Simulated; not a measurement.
# Ba2W2I2, a composed functional: a self-consistent calculation at fixed positions

Program: an electronic-structure code (development build), plane waves with its own PAW datasets. The cell is a known structure type with other elements put in, at an estimated volume. It was generated, and needn't be a real material.

## Input

Lengths are in Å, energies in eV and positions fractional. Keys for the starting density, mixing and convergence are left out.

```yaml
crystal:
  lattice:
    - [4.976921, 0.0, 0.0]
    - [0.0, 4.976921, 0.0]
    - [0.0, 0.0, 8.10966]
  atoms:
    - { symbol: Ba, position: [0.0, 0.5, 0.19] }
    - { symbol: Ba, position: [0.5, 0.0, 0.81] }
    - { symbol: W, position: [0.0, 0.0, 0.0] }
    - { symbol: W, position: [0.5, 0.5, 0.0] }
    - { symbol: I, position: [0.0, 0.5, 0.68] }
    - { symbol: I, position: [0.5, 0.0, 0.32] }
kpoints:
  mp_grid: { grid: [4, 4, 3], shift: [0.5, 0.5, 0.0] }
magnetization:
  spin_polarized: false
scf:
  occupations: { method: gaussian, width: 0.1636 }
  lower_state_search: "off"
hamiltonian:
  pseudopotentials: { kind: paw }
  xc: { exchange: r2scan, correlation: pbe }
basis:
  ecutwfc: 500
```

## Result

- Free energy: -47763.4385 eV per cell, -7960.5731 eV per atom (its zero depends on the PAW datasets)
- Energy extrapolated to zero smearing: -47763.3404 eV per cell
- Valence electrons: 82
- k-points at the start of the run: 6
- Spin: not polarised

Electrons near each atom are the smooth valence density's integral over a sphere (radii in Å: Ba 1.40, W 1.40, I 1.40). The spheres may overlap, only waves up to 11 Å⁻¹ are summed, and the values aren't ionic charges.

| Atom | Electrons |
|---|---|
| Ba 1 | 7.62 |
| Ba 2 | 7.62 |
| W 3 | 12.23 |
| W 4 | 12.23 |
| I 5 | 15.06 |
| I 6 | 15.06 |

Long-wave Fourier components of the smooth valence density, as its integral over the cell times exp(-iG·r), in electrons:

| h k l | d, Å | Re | Im |
|---|---|---|---|
| 0 0 1 | 8.110 | 18.3 | 0.00 |
| 0 1 1 | 4.242 | 0.00 | -12.9 |
| 0 1 -1 | 4.242 | 0.00 | 12.9 |
| 1 0 1 | 4.242 | 0.00 | 12.9 |
| 1 0 -1 | 4.242 | 0.00 | -12.9 |
| 0 0 2 | 4.055 | -4.19 | 0.00 |
| 1 1 0 | 3.519 | -14.5 | 0.00 |
| 1 -1 0 | 3.519 | -14.5 | 0.00 |
| 1 1 1 | 3.228 | 22.1 | 0.00 |
| 1 1 -1 | 3.228 | 22.1 | 0.00 |
| 1 -1 1 | 3.228 | 22.1 | 0.00 |
| 1 -1 -1 | 3.228 | 22.1 | 0.00 |
| 0 1 2 | 3.144 | 0.00 | 21.4 |
| 0 1 -2 | 3.144 | 0.00 | -21.4 |

This state isn't known to be the ground state.
